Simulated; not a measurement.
# Ag4W6Te2, a composed functional: a self-consistent calculation at fixed positions

Program: an electronic-structure code (development build), plane waves with its own PAW datasets. The cell is a known structure type with other elements put in, then strained and with its atoms displaced. It was generated, and needn't be a real material.

## Input

Lengths are in Å, energies in eV and positions fractional. Keys for the starting density, mixing and convergence are left out.

```yaml
crystal:
  lattice:
    - [3.372464, 5.578912, -0.004777]
    - [3.350333, -5.565935, 0.059547]
    - [3.098098, 0.045037, -6.893258]
  atoms:
    - { symbol: Ag, position: [0.487798, 0.941759, 0.867077] }
    - { symbol: Ag, position: [0.938967, 0.483757, 0.374636] }
    - { symbol: W, position: [0.818086, 0.050748, 0.548662] }
    - { symbol: W, position: [0.055941, 0.818275, 0.062142] }
    - { symbol: Ag, position: [0.152548, 0.275419, 0.909461] }
    - { symbol: Ag, position: [0.275487, 0.153702, 0.409579] }
    - { symbol: Te, position: [0.595917, 0.792783, 0.403954] }
    - { symbol: Te, position: [0.793355, 0.59896, 0.900659] }
    - { symbol: W, position: [0.74771, 0.220674, 0.026752] }
    - { symbol: W, position: [0.2197, 0.740976, 0.531541] }
    - { symbol: W, position: [0.495936, 0.400616, 0.602726] }
    - { symbol: W, position: [0.415923, 0.49997, 0.097621] }
kpoints:
  mp_grid: { grid: [4, 4, 3], shift: [0.0, 0.5, 0.5] }
magnetization:
  spin_polarized: false
scf:
  occupations: { method: fermi_dirac, width: 0.0724 }
  lower_state_search: "off"
hamiltonian:
  pseudopotentials: { kind: paw }
  xc: { exchange: r2scan, correlation: pbesol }
basis:
  ecutwfc: 500
```

## Result

- Free energy: -106884.5340 eV per cell, -8907.0445 eV per atom (its zero depends on the PAW datasets)
- Energy extrapolated to zero smearing: -106884.4178 eV per cell
- Valence electrons: 192
- k-points at the start of the run: 24
- Spin: not polarised

Electrons near each atom are the smooth valence density's integral over a sphere (radii in Å: Ag 1.40, W 1.40, Te 1.40). The spheres may overlap, only waves up to 11 Å⁻¹ are summed, and the values aren't ionic charges.

| Atom | Electrons |
|---|---|
| Ag 1 | 18.41 |
| Ag 2 | 18.44 |
| W 3 | 12.54 |
| W 4 | 12.39 |
| Ag 5 | 18.49 |
| Ag 6 | 18.47 |
| Te 7 | 15.03 |
| Te 8 | 14.97 |
| W 9 | 12.50 |
| W 10 | 12.53 |
| W 11 | 12.41 |
| W 12 | 12.48 |

Long-wave Fourier components of the smooth valence density, as its integral over the cell times exp(-iG·r), in electrons:

| h k l | d, Å | Re | Im |
|---|---|---|---|
| 0 0 1 | 6.918 | -0.83 | 0.53 |
| 1 -1 0 | 5.572 | -0.28 | -0.02 |
| 0 1 0 | 5.390 | -5.06 | -4.99 |
| 1 0 0 | 5.385 | -5.40 | -4.14 |
| 1 0 1 | 5.258 | 1.33 | -6.18 |
| 0 1 1 | 5.219 | -1.41 | 5.14 |
| 1 -1 1 | 4.364 | -4.08 | -2.37 |
| 1 -1 -1 | 4.315 | 5.52 | -1.12 |
| 0 1 -1 | 3.678 | -6.12 | -13.3 |
| 1 0 -1 | 3.662 | 5.22 | 14.4 |
| 1 0 2 | 3.543 | 7.61 | 3.99 |
| 0 1 2 | 3.518 | 8.29 | 2.56 |
| 0 0 2 | 3.459 | 51.6 | 39.7 |
| 1 1 1 | 3.358 | 0.55 | -1.86 |

This state isn't known to be the ground state.
